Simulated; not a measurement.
# S4Nb, a composed functional: a self-consistent calculation at fixed positions

Program: an electronic-structure code (development build), plane waves with its own PAW datasets. The system is an isolated atom, molecule or cluster in a periodic box.

## Input

Lengths are in Å, energies in eV and positions fractional. Keys for the starting density, mixing and convergence are left out.

```yaml
crystal:
  lattice:
    - [12.100493, 0.0, 0.0]
    - [0.0, 12.100493, 0.0]
    - [0.0, 0.0, 12.100493]
  atoms:
    - { symbol: S, position: [0.335185402, 0.497489167, 0.562876448] }
    - { symbol: S, position: [0.59099922, 0.642644858, 0.555501353] }
    - { symbol: Nb, position: [0.5, 0.5, 0.5], spin: 1 }
    - { symbol: S, position: [0.496950543, 0.49815992, 0.324638302] }
    - { symbol: S, position: [0.587923745, 0.360738849, 0.561281019] }
kpoints:
  mp_grid: { grid: [1, 1, 1], shift: [0.0, 0.0, 0.0] }
magnetization:
  spin_polarized: true
scf:
  occupations: { method: methfessel_paxton, width: 0.0501 }
hamiltonian:
  pseudopotentials: { kind: paw }
  xc: { exchange: r2scan, correlation: pbe }
total_charge: -1
basis:
  ecutwfc: 500
```

## Result

- Free energy: -8189.5056 eV per cell, -1637.9011 eV per atom (its zero depends on the PAW datasets)
- Energy extrapolated to zero smearing: -8189.5056 eV per cell
- Valence electrons: 38
- k-points at the start of the run: 1
- Spin: collinear
- Total spin moment of the cell: about 2.0 μB

Electrons near each atom are the smooth valence density's integral over a sphere (radii in Å: S 1.32, Nb 1.40). The spheres may overlap, only waves up to 11 Å⁻¹ are summed, and the values aren't ionic charges. The spin moments are the program's own, from other spheres that don't overlap.

| Atom | Electrons | Spin moment, μB |
|---|---|---|
| S 1 | 5.40 | 0.28 |
| S 2 | 5.37 | 0.31 |
| Nb 3 | 12.28 | -0.11 |
| S 4 | 5.42 | 0.28 |
| S 5 | 5.41 | 0.29 |

Long-wave Fourier components of the smooth valence density, as its integral over the cell times exp(-iG·r), in electrons:

| h k l | d, Å | Re | Im |
|---|---|---|---|
| 0 0 1 | 12.101 | -31.5 | 1.27 |
| 0 1 0 | 12.101 | -31.6 | -0.08 |
| 1 0 0 | 12.101 | -31.2 | 1.12 |
| 0 1 1 | 8.556 | 26.0 | 0.29 |
| 0 1 -1 | 8.556 | 25.9 | -0.33 |
| 1 0 1 | 8.556 | 25.3 | -0.58 |
| 1 0 -1 | 8.556 | 26.0 | -1.59 |
| 1 1 0 | 8.556 | 25.9 | 1.27 |
| 1 -1 0 | 8.556 | 26.3 | 1.09 |
| 1 1 1 | 6.986 | -21.6 | -2.61 |
| 1 1 -1 | 6.986 | -20.6 | 0.72 |
| 1 -1 1 | 6.986 | -21.8 | -2.63 |
| 1 -1 -1 | 6.986 | -21.2 | 0.76 |
| 0 0 2 | 6.050 | 18.6 | -6.32 |

This state isn't known to be the ground state.
